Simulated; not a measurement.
# B3H6NaSr4, a composed functional: a self-consistent calculation at fixed positions

Program: an electronic-structure code (development build), plane waves with its own PAW datasets. The cell is a known structure type with other elements put in, at an estimated volume, with no exact symmetry. It was generated, and needn't be a real material.

## Input

Lengths are in Å, energies in eV and positions fractional. Keys for the starting density, mixing and convergence are left out.

```yaml
crystal:
  lattice:
    - [-3.79874872, 3.80425495, 3.78981281]
    - [3.81329963, -3.78903048, 3.78914025]
    - [3.79355581, 3.78383758, -3.77458835]
  atoms:
    - { symbol: B, position: [0.037657, 0.519795, 0.511221] }
    - { symbol: B, position: [0.492052, 0.004476, 0.496903] }
    - { symbol: B, position: [0.509828, 0.497409, 0.012005] }
    - { symbol: H, position: [0.027459, 0.336404, 0.347155] }
    - { symbol: H, position: [0.334786, 0.004823, 0.328891] }
    - { symbol: H, position: [0.989346, 0.673081, 0.679473] }
    - { symbol: H, position: [0.687767, 0.998233, 0.678673] }
    - { symbol: H, position: [0.342046, 0.322959, 0.013877] }
    - { symbol: H, position: [0.680361, 0.688529, 0.020493] }
    - { symbol: Na, position: [0.009928, 0.021855, 0.000186] }
    - { symbol: Sr, position: [0.494003, 0.493715, 0.484303] }
    - { symbol: Sr, position: [0.494553, 0.994814, 0.994501] }
    - { symbol: Sr, position: [0.983401, 0.987726, 0.495196] }
    - { symbol: Sr, position: [0.000458, 0.49471, 0.999554] }
kpoints:
  mp_grid: { grid: [4, 4, 4], shift: [0.5, 0.5, 0.5] }
magnetization:
  spin_polarized: false
scf:
  occupations: { method: fermi_dirac, width: 0.0977 }
  lower_state_search: "off"
hamiltonian:
  pseudopotentials: { kind: paw }
  xc: { exchange: b88, correlation: lyp }
total_charge: 2
basis:
  ecutwfc: 420
```

## Result

- Free energy: -16290.8225 eV per cell, -1163.6302 eV per atom (its zero depends on the PAW datasets)
- Energy extrapolated to zero smearing: -16290.7371 eV per cell
- Valence electrons: 62
- k-points at the start of the run: 32
- Spin: not polarised

Electrons near each atom are the smooth valence density's integral over a sphere (radii in Å: B 1.15, H 0.66, Na 1.40, Sr 1.40). The spheres may overlap, only waves up to 11 Å⁻¹ are summed, and the values aren't ionic charges.

| Atom | Electrons |
|---|---|
| B 1 | 2.54 |
| B 2 | 2.56 |
| B 3 | 2.58 |
| H 4 | 0.73 |
| H 5 | 0.75 |
| H 6 | 0.66 |
| H 7 | 0.65 |
| H 8 | 0.72 |
| H 9 | 0.69 |
| Na 10 | 8.45 |
| Sr 11 | 7.98 |
| Sr 12 | 7.97 |
| Sr 13 | 7.98 |
| Sr 14 | 7.97 |

Long-wave Fourier components of the smooth valence density, as its integral over the cell times exp(-iG·r), in electrons:

| h k l | d, Å | Re | Im |
|---|---|---|---|
| 0 1 0 | 5.379 | 5.52 | -0.53 |
| 1 -1 0 | 5.376 | 5.74 | 0.93 |
| 1 0 0 | 5.373 | 5.40 | -0.80 |
| 0 0 1 | 5.369 | 5.50 | -0.79 |
| 1 0 -1 | 5.359 | 5.61 | -1.18 |
| 0 1 -1 | 5.352 | 5.58 | -2.35 |
| 1 -1 -1 | 3.803 | -8.35 | 1.60 |
| 1 -1 1 | 3.794 | -8.42 | -1.13 |
| 1 1 -1 | 3.789 | -8.39 | -3.14 |
| 0 1 1 | 3.107 | 3.46 | -0.64 |
| 1 -2 0 | 3.106 | 3.47 | 1.24 |
| 1 1 0 | 3.104 | 3.12 | 0.12 |
| 1 0 1 | 3.103 | 3.27 | 0.35 |
| 2 -1 0 | 3.102 | 3.57 | 2.07 |

This state isn't known to be the ground state.
